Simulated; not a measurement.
# Tb4Au4Si4, r2SCAN +U: a self-consistent calculation at fixed positions

Program: an electronic-structure code (development build), plane waves with its own PAW datasets. The cell is disordered. It was generated, and needn't be a real material.

## Input

Lengths are in Å, energies in eV and positions fractional. Keys for the starting density, mixing and convergence are left out.

```yaml
crystal:
  lattice:
    - [7.560896, 0.36156, 0.494122]
    - [-1.245009, 5.919834, 0.111736]
    - [-0.031784, 0.524766, 5.806644]
  atoms:
    - { symbol: Tb, position: [0.64484, 0.374828, 0.273286] }
    - { symbol: Tb, position: [0.256358, 0.049565, 0.364637] }
    - { symbol: Tb, position: [0.797252, 0.134817, 0.826971] }
    - { symbol: Tb, position: [0.050923, 0.755661, 0.895779] }
    - { symbol: Au, position: [0.01044, 0.327735, 0.188208] }
    - { symbol: Au, position: [0.935644, 0.699398, 0.426133] }
    - { symbol: Au, position: [0.41389, 0.007465, 0.893869] }
    - { symbol: Au, position: [0.36232, 0.584365, 0.073047] }
    - { symbol: Si, position: [0.162701, 0.457853, 0.51492] }
    - { symbol: Si, position: [0.385173, 0.714375, 0.630237] }
    - { symbol: Si, position: [0.212721, 0.280623, 0.864429] }
    - { symbol: Si, position: [0.65382, 0.599377, 0.672116] }
kpoints:
  mp_grid: { grid: [3, 3, 3], shift: [0.0, 0.5, 0.5] }
magnetization:
  spin_polarized: false
scf:
  occupations: { method: fermi_dirac, width: 0.0948 }
hamiltonian:
  pseudopotentials: { kind: paw }
  xc: r2scan
  hubbard:
    projectors: all-electron-ortho-atomic
    sites: [{ species: Tb, l: f, u_eff: 2.58 }]
basis:
  ecutwfc: 500
```

## Result

- Free energy: -95015.7817 eV per cell, -7917.9818 eV per atom (its zero depends on the PAW datasets)
- Energy extrapolated to zero smearing: -95015.5676 eV per cell
- Valence electrons: 168
- k-points at the start of the run: 14
- Spin: not polarised

Electrons near each atom are the smooth valence density's integral over a sphere (radii in Å: Tb 1.40, Au 1.40, Si 1.40). The spheres may overlap, only waves up to 11 Å⁻¹ are summed, and the values aren't ionic charges.

| Atom | Electrons |
|---|---|
| Tb 1 | 16.82 |
| Tb 2 | 16.88 |
| Tb 3 | 16.75 |
| Tb 4 | 16.85 |
| Au 5 | 18.21 |
| Au 6 | 18.08 |
| Au 7 | 18.15 |
| Au 8 | 18.07 |
| Si 9 | 3.80 |
| Si 10 | 3.74 |
| Si 11 | 3.74 |
| Si 12 | 3.41 |

Eigenvalues of the Hubbard occupation matrices (for one spin):

- Tb 1 4f: 0.03 0.05 0.10 1.00 1.00 1.00 1.00
- Tb 2 4f: 0.03 0.04 0.07 1.00 1.00 1.00 1.00
- Tb 3 4f: 0.05 0.06 0.09 1.00 1.00 1.00 1.00
- Tb 4 4f: 0.03 0.04 0.09 1.00 1.00 1.00 1.00

Long-wave Fourier components of the smooth valence density, as its integral over the cell times exp(-iG·r), in electrons:

| h k l | d, Å | Re | Im |
|---|---|---|---|
| 1 0 0 | 7.466 | 15.4 | -14.6 |
| 0 1 0 | 5.932 | -1.82 | -2.65 |
| 0 0 1 | 5.777 | 22.3 | -16.7 |
| 1 -1 0 | 5.071 | -22.9 | -21.5 |
| 1 0 1 | 4.762 | -16.8 | -15.3 |
| 0 1 1 | 4.410 | -13.8 | 25.9 |
| 1 0 -1 | 4.397 | -3.68 | -6.39 |
| 1 1 0 | 4.310 | 8.63 | -1.77 |
| 0 1 -1 | 3.912 | 16.4 | -31.4 |
| 1 -1 -1 | 3.901 | -7.27 | 38.4 |
| 2 0 0 | 3.733 | 7.82 | 19.3 |
| 1 -1 1 | 3.727 | -27.2 | 15.7 |
| 1 1 1 | 3.701 | -4.42 | 7.48 |
| 2 -1 0 | 3.425 | -2.48 | -6.64 |

This state isn't known to be the ground state.
